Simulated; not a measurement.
# N4Ge4Ca12, r2SCAN: a self-consistent calculation at fixed positions

Program: an electronic-structure code (development build), plane waves with its own PAW datasets. The cell is strained, with displaced atoms. It was generated, and needn't be a real material.

## Input

Lengths are in Å, energies in eV and positions fractional. Keys for the starting density, mixing and convergence are left out.

```yaml
crystal:
  lattice:
    - [9.193578, -0.041381, 0.013921]
    - [-0.041381, 9.257617, 0.012689]
    - [0.00696, 0.006344, 4.600317]
  atoms:
    - { symbol: "N", position: [0.256062, 0.24695, 0.502436] }
    - { symbol: "N", position: [0.247091, 0.745506, 0.509653] }
    - { symbol: "N", position: [0.746499, 0.248694, 0.485506] }
    - { symbol: "N", position: [0.747062, 0.755712, 0.501008] }
    - { symbol: Ge, position: [0.004689, 0.99778, 0.985064] }
    - { symbol: Ge, position: [0.002159, 0.496236, 0.989134] }
    - { symbol: Ge, position: [0.500902, 0.002162, 0.010967] }
    - { symbol: Ge, position: [0.515301, 0.500633, 0.996101] }
    - { symbol: Ca, position: [0.008279, 0.246586, 0.467138] }
    - { symbol: Ca, position: [0.992219, 0.740762, 0.490094] }
    - { symbol: Ca, position: [0.507398, 0.263096, 0.50835] }
    - { symbol: Ca, position: [0.50133, 0.758599, 0.483094] }
    - { symbol: Ca, position: [0.248606, 0.998112, 0.502566] }
    - { symbol: Ca, position: [0.255392, 0.500273, 0.468804] }
    - { symbol: Ca, position: [0.753061, 0.993074, 0.489021] }
    - { symbol: Ca, position: [0.738698, 0.49272, 0.498462] }
    - { symbol: Ca, position: [0.23805, 0.24355, 0.007119] }
    - { symbol: Ca, position: [0.243914, 0.751791, 0.000279] }
    - { symbol: Ca, position: [0.749063, 0.24242, 0.986795] }
    - { symbol: Ca, position: [0.752903, 0.745712, 0.99896] }
kpoints:
  mp_grid: { grid: [2, 2, 4], shift: [0.5, 0.5, 0.0] }
magnetization:
  spin_polarized: false
scf:
  occupations: { method: fermi_dirac }
  lower_state_search: "off"
hamiltonian:
  pseudopotentials: { kind: paw }
  xc: r2scan
basis:
  ecutwfc: 500
```

## Result

- Free energy: -40626.5997 eV per cell, -2031.3300 eV per atom (its zero depends on the PAW datasets)
- Energy extrapolated to zero smearing: -40626.3753 eV per cell
- Valence electrons: 196
- k-points at the start of the run: 8
- Spin: not polarised

Electrons near each atom are the smooth valence density's integral over a sphere (radii in Å: N 1.02, Ge 1.40, Ca 1.40). The spheres may overlap, only waves up to 11 Å⁻¹ are summed, and the values aren't ionic charges.

| Atom | Electrons |
|---|---|
| N 1 | 4.92 |
| N 2 | 4.91 |
| N 3 | 4.93 |
| N 4 | 4.96 |
| Ge 5 | 12.90 |
| Ge 6 | 12.87 |
| Ge 7 | 12.86 |
| Ge 8 | 12.90 |
| Ca 9 | 8.67 |
| Ca 10 | 8.69 |
| Ca 11 | 8.74 |
| Ca 12 | 8.67 |
| Ca 13 | 8.67 |
| Ca 14 | 8.66 |
| Ca 15 | 8.71 |
| Ca 16 | 8.67 |
| Ca 17 | 8.69 |
| Ca 18 | 8.68 |
| Ca 19 | 8.69 |
| Ca 20 | 8.69 |

Long-wave Fourier components of the smooth valence density, as its integral over the cell times exp(-iG·r), in electrons:

| h k l | d, Å | Re | Im |
|---|---|---|---|
| 0 1 0 | 9.257 | 0.25 | -0.14 |
| 1 0 0 | 9.193 | 0.20 | 1.28 |
| 1 -1 0 | 6.553 | 1.41 | -1.62 |
| 1 1 0 | 6.494 | 0.66 | -1.24 |
| 0 2 0 | 4.629 | -0.45 | 1.08 |
| 0 0 1 | 4.600 | -0.36 | -2.63 |
| 2 0 0 | 4.597 | -0.73 | -6.40 |
| 1 -2 0 | 4.149 | -0.03 | 2.09 |
| 2 -1 0 | 4.132 | 1.38 | 2.65 |
| 0 1 1 | 4.124 | 0.36 | -0.16 |
| 1 2 0 | 4.119 | -2.32 | -1.59 |
| 1 0 1 | 4.119 | 0.86 | 1.10 |
| 0 1 -1 | 4.115 | 0.92 | -0.59 |
| 1 0 -1 | 4.109 | 2.85 | -0.68 |

This state isn't known to be the ground state.
